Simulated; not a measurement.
# Co3YB2, r2SCAN0: a self-consistent calculation at fixed positions

Program: an electronic-structure code (development build), plane waves with its own PAW datasets. The cell is strained, with displaced atoms. It was generated, and needn't be a real material.

## Input

Lengths are in Å, energies in eV and positions fractional. Keys for the starting density, mixing and convergence are left out.

```yaml
crystal:
  lattice:
    - [2.471596, 4.490411, -0.024583]
    - [-2.720804, 4.634292, -0.019356]
    - [-0.003141, -0.015243, 3.028204]
  atoms:
    - { symbol: Co, position: [0.522854, 0.490673, 0.498434] }
    - { symbol: Co, position: [0.505911, 0.990816, 0.499356] }
    - { symbol: Co, position: [0.993568, 0.509728, 0.508758] }
    - { symbol: "Y", position: [0.999736, 0.999492, 0.986202] }
    - { symbol: B, position: [0.328642, 0.3473, 0.000287] }
    - { symbol: B, position: [0.658986, 0.6822, 0.014304] }
kpoints:
  mp_grid: { grid: [3, 2, 4], shift: [0, 0, 0] }
magnetization:
  spin_polarized: false
scf:
  occupations: { method: fermi_dirac }
hamiltonian:
  pseudopotentials: { kind: paw }
  xc: r2scan0
basis:
  ecutwfc: 500
```

## Result

The hybrid ran on the mesh above. Its free energy and density were then corrected to a 4×4×6 mesh, by adding the change that an r2SCAN run showed between the two meshes.

- Free energy: -19558.0727 eV per cell, -3259.6788 eV per atom (its zero depends on the PAW datasets)
- Valence electrons: 68
- k-points at the start of the run: 14
- Spin: not polarised

Electrons near each atom are the smooth valence density's integral over a sphere (radii in Å: Co 1.39, Y 1.40, B 1.15). The spheres may overlap, only waves up to 11 Å⁻¹ are summed, and the values aren't ionic charges.

| Atom | Electrons |
|---|---|
| Co 1 | 17.10 |
| Co 2 | 17.12 |
| Co 3 | 17.18 |
| Y 4 | 8.90 |
| B 5 | 2.73 |
| B 6 | 2.87 |

Long-wave Fourier components of the smooth valence density, as its integral over the cell times exp(-iG·r), in electrons:

| h k l | d, Å | Re | Im |
|---|---|---|---|
| 0 1 0 | 4.618 | -9.24 | 1.13 |
| 1 1 0 | 4.557 | -9.38 | -1.12 |
| 1 0 0 | 4.405 | -9.21 | 3.19 |
| 0 0 1 | 3.028 | -30.2 | 0.84 |
| 1 2 0 | 2.687 | -5.35 | -1.90 |
| 1 -1 0 | 2.593 | -5.61 | -2.10 |
| 2 1 0 | 2.561 | -5.12 | 2.20 |
| 0 1 -1 | 2.536 | 14.6 | -0.42 |
| 1 1 -1 | 2.534 | 14.8 | 1.32 |
| 0 1 1 | 2.529 | 14.7 | -0.74 |
| 1 1 1 | 2.511 | 14.5 | 0.74 |
| 1 0 -1 | 2.503 | 14.3 | -3.75 |
| 1 0 1 | 2.487 | 14.4 | -1.34 |
| 0 2 0 | 2.309 | 34.7 | 1.35 |

This state isn't known to be the ground state.
